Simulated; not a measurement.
# S7NaP2In, a composed functional: a self-consistent calculation at fixed positions

Program: an electronic-structure code (development build), plane waves with its own PAW datasets. The cell is a known structure type with other elements put in, then strained and with its atoms displaced. It was generated, and needn't be a real material.

## Input

Lengths are in Å, energies in eV and positions fractional. Keys for the starting density, mixing and convergence are left out.

```yaml
crystal:
  lattice:
    - [4.224856, 4.800223, -0.029422]
    - [4.272171, -4.841758, -0.048903]
    - [1.005173, -0.016833, -6.118368]
  atoms:
    - { symbol: S, position: [0.711132, 0.638973, 0.287247] }
    - { symbol: S, position: [0.379499, 0.294665, 0.697227] }
    - { symbol: S, position: [0.899489, 0.519546, 0.825432] }
    - { symbol: S, position: [0.482673, 0.09889, 0.185259] }
    - { symbol: Na, position: [0.924667, 0.089393, 0.494122] }
    - { symbol: P, position: [0.965623, 0.639987, 0.074813] }
    - { symbol: P, position: [0.359365, 0.026354, 0.921741] }
    - { symbol: In, position: [0.497843, 0.494253, 0.001206] }
    - { symbol: S, position: [0.037558, 0.966106, 0.988299] }
    - { symbol: S, position: [0.181369, 0.526225, 0.262372] }
    - { symbol: S, position: [0.479873, 0.830894, 0.747802] }
kpoints:
  mp_grid: { grid: [3, 3, 3], shift: [0.0, 0.5, 0.5] }
magnetization:
  spin_polarized: false
scf:
  occupations: { method: fermi_dirac, width: 0.085 }
  lower_state_search: "off"
hamiltonian:
  pseudopotentials: { kind: paw }
  xc: { exchange: r2scan, correlation: pbesol }
basis:
  ecutwfc: 500
```

## Result

- Free energy: -15000.4415 eV per cell, -1363.6765 eV per atom (its zero depends on the PAW datasets)
- Energy extrapolated to zero smearing: -15000.4415 eV per cell
- Valence electrons: 74
- k-points at the start of the run: 14
- Spin: not polarised

Electrons near each atom are the smooth valence density's integral over a sphere (radii in Å: S 1.32, Na 1.40, P 1.39, In 1.40). The spheres may overlap, only waves up to 11 Å⁻¹ are summed, and the values aren't ionic charges.

| Atom | Electrons |
|---|---|
| S 1 | 5.60 |
| S 2 | 5.49 |
| S 3 | 5.69 |
| S 4 | 5.56 |
| Na 5 | 8.06 |
| P 6 | 5.98 |
| P 7 | 5.92 |
| In 8 | 11.47 |
| S 9 | 5.68 |
| S 10 | 5.52 |
| S 11 | 5.64 |

Long-wave Fourier components of the smooth valence density, as its integral over the cell times exp(-iG·r), in electrons:

| h k l | d, Å | Re | Im |
|---|---|---|---|
| 0 1 0 | 6.350 | -6.13 | 0.57 |
| 1 0 0 | 6.293 | -6.48 | -1.12 |
| 0 0 1 | 6.109 | 15.6 | -0.23 |
| 1 -1 0 | 4.821 | 10.9 | -4.08 |
| 0 1 1 | 4.726 | -8.12 | 9.27 |
| 1 0 1 | 4.689 | -8.09 | -7.85 |
| 1 1 0 | 4.186 | 2.60 | 0.08 |
| 0 1 -1 | 4.137 | -12.4 | 2.56 |
| 1 0 -1 | 4.131 | -12.6 | -1.62 |
| 1 -1 -1 | 3.792 | 2.01 | -12.7 |
| 1 -1 1 | 3.777 | 3.23 | -13.2 |
| 1 1 1 | 3.767 | 5.76 | 0.37 |
| 1 1 -1 | 3.207 | -3.99 | 0.23 |
| 0 2 0 | 3.175 | 16.6 | -9.87 |

This state isn't known to be the ground state.
